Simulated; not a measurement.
# Nb3V3Sn3, PBE: a self-consistent calculation at fixed positions

Program: an electronic-structure code (development build), plane waves with its own PAW datasets. The cell is a known structure type with other elements put in, at an estimated volume. It was generated, and needn't be a real material.

## Input

Lengths are in Å, energies in eV and positions fractional. Keys for the starting density, mixing and convergence are left out.

```yaml
crystal:
  lattice:
    - [6.958923, 0.0, 0.0]
    - [-3.479461, 6.026608, 0.0]
    - [0.0, 0.0, 3.863585]
  atoms:
    - { symbol: Nb, position: [0.582, 0.0, 0.5] }
    - { symbol: Nb, position: [0.418, 0.418, 0.5] }
    - { symbol: Nb, position: [0.0, 0.582, 0.5] }
    - { symbol: V, position: [0.252, 0.0, 0.0] }
    - { symbol: V, position: [0.748, 0.748, 0.0] }
    - { symbol: V, position: [0.0, 0.252, 0.0] }
    - { symbol: Sn, position: [0.3333, 0.6667, 0.0] }
    - { symbol: Sn, position: [0.6667, 0.3333, 0.0] }
    - { symbol: Sn, position: [0.0, 0.0, 0.5] }
kpoints:
  mp_grid: { grid: [3, 3, 5], shift: [0.0, 0.0, 0.5] }
magnetization:
  spin_polarized: false
scf:
  occupations: { method: fermi_dirac, width: 0.0756 }
  lower_state_search: "off"
hamiltonian:
  pseudopotentials: { kind: paw }
  xc: pbe
basis:
  ecutwfc: 420
```

## Result

- Free energy: -40465.6351 eV per cell, -4496.1817 eV per atom (its zero depends on the PAW datasets)
- Energy extrapolated to zero smearing: -40465.5091 eV per cell
- Valence electrons: 120
- k-points at the start of the run: 12
- Spin: not polarised

Electrons near each atom are the smooth valence density's integral over a sphere (radii in Å: Nb 1.40, V 1.40, Sn 1.40). The spheres may overlap, only waves up to 11 Å⁻¹ are summed, and the values aren't ionic charges.

| Atom | Electrons |
|---|---|
| Nb 1 | 11.24 |
| Nb 2 | 11.24 |
| Nb 3 | 11.24 |
| V 4 | 12.24 |
| V 5 | 12.24 |
| V 6 | 12.24 |
| Sn 7 | 12.75 |
| Sn 8 | 12.75 |
| Sn 9 | 12.81 |

Long-wave Fourier components of the smooth valence density, as its integral over the cell times exp(-iG·r), in electrons:

| h k l | d, Å | Re | Im |
|---|---|---|---|
| 0 1 0 | 6.027 | 3.16 | 0.00 |
| 1 0 0 | 6.027 | 3.16 | 0.00 |
| 1 -1 0 | 6.027 | 3.15 | 0.00 |
| 0 0 1 | 3.864 | 13.5 | 0.00 |
| 1 1 0 | 3.479 | 8.48 | -4.22 |
| 1 -2 0 | 3.479 | 8.48 | -4.22 |
| 2 -1 0 | 3.479 | 8.48 | 4.22 |
| 0 1 1 | 3.253 | -3.39 | 0.00 |
| 0 1 -1 | 3.253 | -3.39 | 0.00 |
| 1 0 1 | 3.253 | -3.39 | 0.00 |
| 1 0 -1 | 3.253 | -3.39 | 0.00 |
| 1 -1 1 | 3.253 | -3.40 | 0.00 |
| 1 -1 -1 | 3.253 | -3.40 | 0.00 |
| 0 2 0 | 3.013 | 5.42 | 0.00 |

This state isn't known to be the ground state.
